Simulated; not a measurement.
# Tl4Mo2Si4C2, a composed functional: a self-consistent calculation at fixed positions

Program: an electronic-structure code (development build), plane waves with its own PAW datasets. The cell is a known structure type with other elements put in, at an estimated volume. It was generated, and needn't be a real material.

## Input

Lengths are in Å, energies in eV and positions fractional. Keys for the starting density, mixing and convergence are left out.

```yaml
crystal:
  lattice:
    - [7.074351, 0.0, 0.0]
    - [0.0, 7.074351, 0.0]
    - [0.0, 0.0, 4.269743]
  atoms:
    - { symbol: Tl, position: [0.17653, 0.67653, 0.5] }
    - { symbol: Tl, position: [0.32347, 0.17653, 0.5] }
    - { symbol: Tl, position: [0.82347, 0.32347, 0.5] }
    - { symbol: Tl, position: [0.67653, 0.82347, 0.5] }
    - { symbol: Mo, position: [0.0, 0.0, 0.0] }
    - { symbol: Mo, position: [0.5, 0.5, 0.0] }
    - { symbol: Si, position: [0.62546, 0.12546, 0.0] }
    - { symbol: Si, position: [0.87454, 0.62546, 0.0] }
    - { symbol: Si, position: [0.37454, 0.87454, 0.0] }
    - { symbol: Si, position: [0.12546, 0.37454, 0.0] }
    - { symbol: C, position: [0.0, 0.0, 0.5] }
    - { symbol: C, position: [0.5, 0.5, 0.5] }
kpoints:
  mp_grid: { grid: [3, 3, 4], shift: [0.0, 0.0, 0.0] }
magnetization:
  spin_polarized: false
scf:
  occupations: { method: fermi_dirac }
  lower_state_search: "off"
hamiltonian:
  pseudopotentials: { kind: paw }
  xc: { exchange: { rpbe: 0.65, pbe: 0.35 }, correlation: lyp }
basis:
  ecutwfc: 420
```

## Result

- Free energy: -58718.2855 eV per cell, -4893.1905 eV per atom (its zero depends on the PAW datasets)
- Energy extrapolated to zero smearing: -58718.1495 eV per cell
- Valence electrons: 104
- k-points at the start of the run: 9
- Spin: not polarised

Electrons near each atom are the smooth valence density's integral over a sphere (radii in Å: Tl 1.40, Mo 1.40, Si 1.40, C 1.06). The spheres may overlap, only waves up to 11 Å⁻¹ are summed, and the values aren't ionic charges.

| Atom | Electrons |
|---|---|
| Tl 1 | 11.36 |
| Tl 2 | 11.36 |
| Tl 3 | 11.36 |
| Tl 4 | 11.36 |
| Mo 5 | 12.65 |
| Mo 6 | 12.65 |
| Si 7 | 3.24 |
| Si 8 | 3.24 |
| Si 9 | 3.24 |
| Si 10 | 3.24 |
| C 11 | 3.63 |
| C 12 | 3.63 |

Long-wave Fourier components of the smooth valence density, as its integral over the cell times exp(-iG·r), in electrons:

| h k l | d, Å | Re | Im |
|---|---|---|---|
| 1 1 0 | 5.002 | 15.8 | 0.00 |
| 1 -1 0 | 5.002 | 15.8 | 0.00 |
| 0 0 1 | 4.270 | -14.0 | 0.00 |
| 0 2 0 | 3.537 | 3.89 | 0.00 |
| 2 0 0 | 3.537 | 3.89 | 0.00 |
| 1 1 1 | 3.248 | 14.9 | 0.00 |
| 1 1 -1 | 3.248 | 14.9 | 0.00 |
| 1 -1 1 | 3.248 | 14.9 | 0.00 |
| 1 -1 -1 | 3.248 | 14.9 | 0.00 |
| 1 2 0 | 3.164 | -17.5 | 0.00 |
| 1 -2 0 | 3.164 | 17.5 | 0.00 |
| 2 1 0 | 3.164 | 17.5 | 0.00 |
| 2 -1 0 | 3.164 | -17.5 | 0.00 |
| 0 2 1 | 2.724 | 24.5 | 0.00 |

This state isn't known to be the ground state.
